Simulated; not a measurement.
# O2Br2S2, r2SCAN: a self-consistent calculation at fixed positions

Program: an electronic-structure code (development build), plane waves with its own PAW datasets. The cell is a known structure type with other elements put in, then strained and with its atoms displaced. It was generated, and needn't be a real material.

## Input

Lengths are in Å, energies in eV and positions fractional. Keys for the starting density, mixing and convergence are left out.

```yaml
crystal:
  lattice:
    - [5.630737, -0.001926, -0.008045]
    - [-0.00132, 3.891642, 0.026719]
    - [-0.194189, 0.054612, 8.01899]
  atoms:
    - { symbol: O, position: [0.050658, 0.244386, 0.201755] }
    - { symbol: O, position: [0.960836, 0.758964, 0.77468] }
    - { symbol: Br, position: [0.718653, 0.224434, 0.022028] }
    - { symbol: Br, position: [0.265983, 0.769873, 0.966536] }
    - { symbol: S, position: [0.36485, 0.255558, 0.376528] }
    - { symbol: S, position: [0.675556, 0.796774, 0.617063] }
kpoints:
  mp_grid: { grid: [3, 5, 3], shift: [0.0, 0.0, 0.0] }
magnetization:
  spin_polarized: false
scf:
  occupations: { method: fermi_dirac, width: 0.1418 }
  lower_state_search: "off"
hamiltonian:
  pseudopotentials: { kind: paw }
  xc: r2scan
basis:
  ecutwfc: 500
```

## Result

- Free energy: -8520.8561 eV per cell, -1420.1427 eV per atom (its zero depends on the PAW datasets)
- Energy extrapolated to zero smearing: -8520.5458 eV per cell
- Valence electrons: 38
- k-points at the start of the run: 23
- Spin: not polarised

Electrons near each atom are the smooth valence density's integral over a sphere (radii in Å: O 0.95, Br 1.40, S 1.32). The spheres may overlap, only waves up to 11 Å⁻¹ are summed, and the values aren't ionic charges.

| Atom | Electrons |
|---|---|
| O 1 | 5.21 |
| O 2 | 5.27 |
| Br 3 | 5.72 |
| Br 4 | 5.71 |
| S 5 | 4.67 |
| S 6 | 4.74 |

Long-wave Fourier components of the smooth valence density, as its integral over the cell times exp(-iG·r), in electrons:

| h k l | d, Å | Re | Im |
|---|---|---|---|
| 0 0 1 | 8.018 | 6.99 | 0.44 |
| 1 0 0 | 5.629 | 3.93 | 0.17 |
| 1 0 -1 | 4.663 | 9.86 | -1.72 |
| 1 0 1 | 4.552 | -1.60 | 0.16 |
| 0 0 2 | 4.009 | -0.82 | -0.74 |
| 0 1 0 | 3.891 | 2.45 | -0.14 |
| 0 1 1 | 3.520 | -13.9 | 0.08 |
| 0 1 -1 | 3.482 | 14.8 | -1.46 |
| 1 0 -2 | 3.306 | -14.4 | 2.11 |
| 1 0 2 | 3.227 | -3.40 | -1.22 |
| 1 -1 0 | 3.201 | 0.80 | -0.13 |
| 1 1 0 | 3.200 | -0.83 | 1.86 |
| 1 -1 -1 | 3.000 | -12.9 | 0.76 |
| 1 1 -1 | 2.976 | 13.8 | -1.26 |

This state isn't known to be the ground state.
